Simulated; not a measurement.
# Cr2O2Br2, HSE06: a self-consistent calculation at fixed positions

Program: an electronic-structure code (development build), plane waves with its own PAW datasets. The cell is strained, with displaced atoms. It was generated, and needn't be a real material.

## Input

Lengths are in Å, energies in eV and positions fractional. Keys for the starting density, mixing and convergence are left out.

```yaml
crystal:
  lattice:
    - [3.771503, -0.001458, -0.012334]
    - [-0.00122, 3.231842, 0.003392]
    - [-0.026692, 0.008773, 8.306554]
  atoms:
    - { symbol: Cr, position: [0.249074, 0.255505, 0.092634], spin: 3.0 }
    - { symbol: Cr, position: [0.74687, 0.725641, 0.900833], spin: -3.0 }
    - { symbol: O, position: [0.224845, 0.756416, 0.977034], spin: 0.0 }
    - { symbol: O, position: [0.7389, 0.282982, 0.028682], spin: 0.0 }
    - { symbol: Br, position: [0.253126, 0.712718, 0.324269], spin: 0.0 }
    - { symbol: Br, position: [0.767648, 0.241239, 0.67944], spin: 0.0 }
kpoints:
  mp_grid: { grid: [5, 6, 2], shift: [0, 0, 0] }
magnetization:
  spin_polarized: true
scf:
  occupations: { method: fermi_dirac }
hamiltonian:
  pseudopotentials: { kind: paw }
  xc: hse06
basis:
  ecutwfc: 420
```

## Result

- Free energy: -13462.1384 eV per cell, -2243.6897 eV per atom (its zero depends on the PAW datasets)
- Energy extrapolated to zero smearing: -13462.1384 eV per cell
- Valence electrons: 54
- k-points at the start of the run: 32
- Spin: collinear
- Total spin moment of the cell: about 0.0 μB

Electrons near each atom are the smooth valence density's integral over a sphere (radii in Å: Cr 1.40, O 0.95, Br 1.40). The spheres may overlap, only waves up to 11 Å⁻¹ are summed, and the values aren't ionic charges. The spin moments are the program's own, from other spheres that don't overlap.

| Atom | Electrons | Spin moment, μB |
|---|---|---|
| Cr 1 | 14.19 | 2.35 |
| Cr 2 | 14.17 | -2.25 |
| O 3 | 5.91 | 0.01 |
| O 4 | 5.91 | -0.01 |
| Br 5 | 6.18 | -0.01 |
| Br 6 | 6.21 | 0.01 |

Long-wave Fourier components of the smooth valence density, as its integral over the cell times exp(-iG·r), in electrons:

| h k l | d, Å | Re | Im |
|---|---|---|---|
| 0 0 1 | 8.306 | 27.4 | 0.27 |
| 0 0 2 | 4.153 | 12.1 | 0.12 |
| 1 0 0 | 3.771 | 0.67 | 0.04 |
| 1 0 -1 | 3.442 | 16.4 | -0.57 |
| 1 0 1 | 3.426 | -15.9 | 0.33 |
| 0 1 0 | 3.232 | -3.22 | -0.10 |
| 0 1 1 | 3.014 | -8.67 | 0.10 |
| 0 1 -1 | 3.010 | 4.80 | -0.53 |
| 1 0 -2 | 2.801 | 10.2 | -0.69 |
| 1 0 2 | 2.783 | -9.85 | -0.96 |
| 0 0 3 | 2.769 | 8.23 | -0.82 |
| 0 1 2 | 2.553 | -21.9 | -1.41 |
| 0 1 -2 | 2.548 | 20.0 | 0.62 |
| 1 -1 0 | 2.455 | 5.01 | -1.88 |

This state isn't known to be the ground state. A hybrid can settle in a wrong state on a partly filled d or f shell, so these values are doubtful.
